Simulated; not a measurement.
# Au4In6Rb, PBE: a self-consistent calculation at fixed positions

Program: an electronic-structure code (development build), plane waves with its own PAW datasets. The cell is strained, with displaced atoms. It was generated, and needn't be a real material.

## Input

Lengths are in Å, energies in eV and positions fractional. Keys for the starting density, mixing and convergence are left out.

```yaml
crystal:
  lattice:
    - [7.762712, 0.135162, -0.41248]
    - [-3.764302, 7.093691, 0.357908]
    - [-0.229027, 0.09724, 4.356721]
  atoms:
    - { symbol: Au, position: [0.346611, 0.655166, 0.025992] }
    - { symbol: Au, position: [0.779971, 0.193494, 0.496467] }
    - { symbol: Au, position: [0.427293, 0.197068, 0.516549] }
    - { symbol: Au, position: [0.79343, 0.558534, 0.499261] }
    - { symbol: In, position: [0.207994, 0.810265, 0.5726] }
    - { symbol: In, position: [0.576818, 0.759369, 0.490225] }
    - { symbol: In, position: [0.20684, 0.413116, 0.508465] }
    - { symbol: In, position: [0.53254, 0.443037, 0.958133] }
    - { symbol: In, position: [0.916073, 0.462201, 0.95301] }
    - { symbol: In, position: [0.585677, 0.078298, 0.023179] }
    - { symbol: Rb, position: [0.98005, 0.000708, 0.91641] }
kpoints:
  mp_grid: { grid: [3, 3, 4], shift: [0.0, 0.5, 0.5] }
magnetization:
  spin_polarized: false
scf:
  occupations: { method: fermi_dirac }
  lower_state_search: "off"
hamiltonian:
  pseudopotentials: { kind: paw }
  xc: pbe
basis:
  ecutwfc: 420
```

## Result

- Free energy: -89450.7056 eV per cell, -8131.8823 eV per atom (its zero depends on the PAW datasets)
- Energy extrapolated to zero smearing: -89450.6464 eV per cell
- Valence electrons: 163
- k-points at the start of the run: 18
- Spin: not polarised

Electrons near each atom are the smooth valence density's integral over a sphere (radii in Å: Au 1.40, In 1.40, Rb 1.40). The spheres may overlap, only waves up to 11 Å⁻¹ are summed, and the values aren't ionic charges.

| Atom | Electrons |
|---|---|
| Au 1 | 18.13 |
| Au 2 | 18.09 |
| Au 3 | 17.96 |
| Au 4 | 18.10 |
| In 5 | 11.52 |
| In 6 | 11.66 |
| In 7 | 11.56 |
| In 8 | 11.64 |
| In 9 | 11.77 |
| In 10 | 11.72 |
| Rb 11 | 7.53 |

Long-wave Fourier components of the smooth valence density, as its integral over the cell times exp(-iG·r), in electrons:

| h k l | d, Å | Re | Im |
|---|---|---|---|
| 0 1 0 | 7.152 | -23.4 | -8.04 |
| 1 0 0 | 6.907 | -25.2 | 9.87 |
| 1 -1 0 | 6.695 | -23.7 | -2.52 |
| 0 0 1 | 4.335 | -24.7 | 9.84 |
| 1 1 0 | 4.127 | 10.7 | 1.80 |
| 1 -2 0 | 3.992 | 5.07 | -2.48 |
| 2 -1 0 | 3.863 | 5.12 | -8.56 |
| 1 -1 -1 | 3.844 | -8.83 | 13.7 |
| 1 0 -1 | 3.799 | -4.71 | -14.0 |
| 0 1 1 | 3.786 | -3.08 | 10.8 |
| 0 1 -1 | 3.634 | -4.85 | 11.6 |
| 0 2 0 | 3.576 | -2.59 | -21.5 |
| 1 0 1 | 3.557 | -0.37 | -3.35 |
| 1 -1 1 | 3.463 | 6.31 | 15.5 |

This state isn't known to be the ground state.
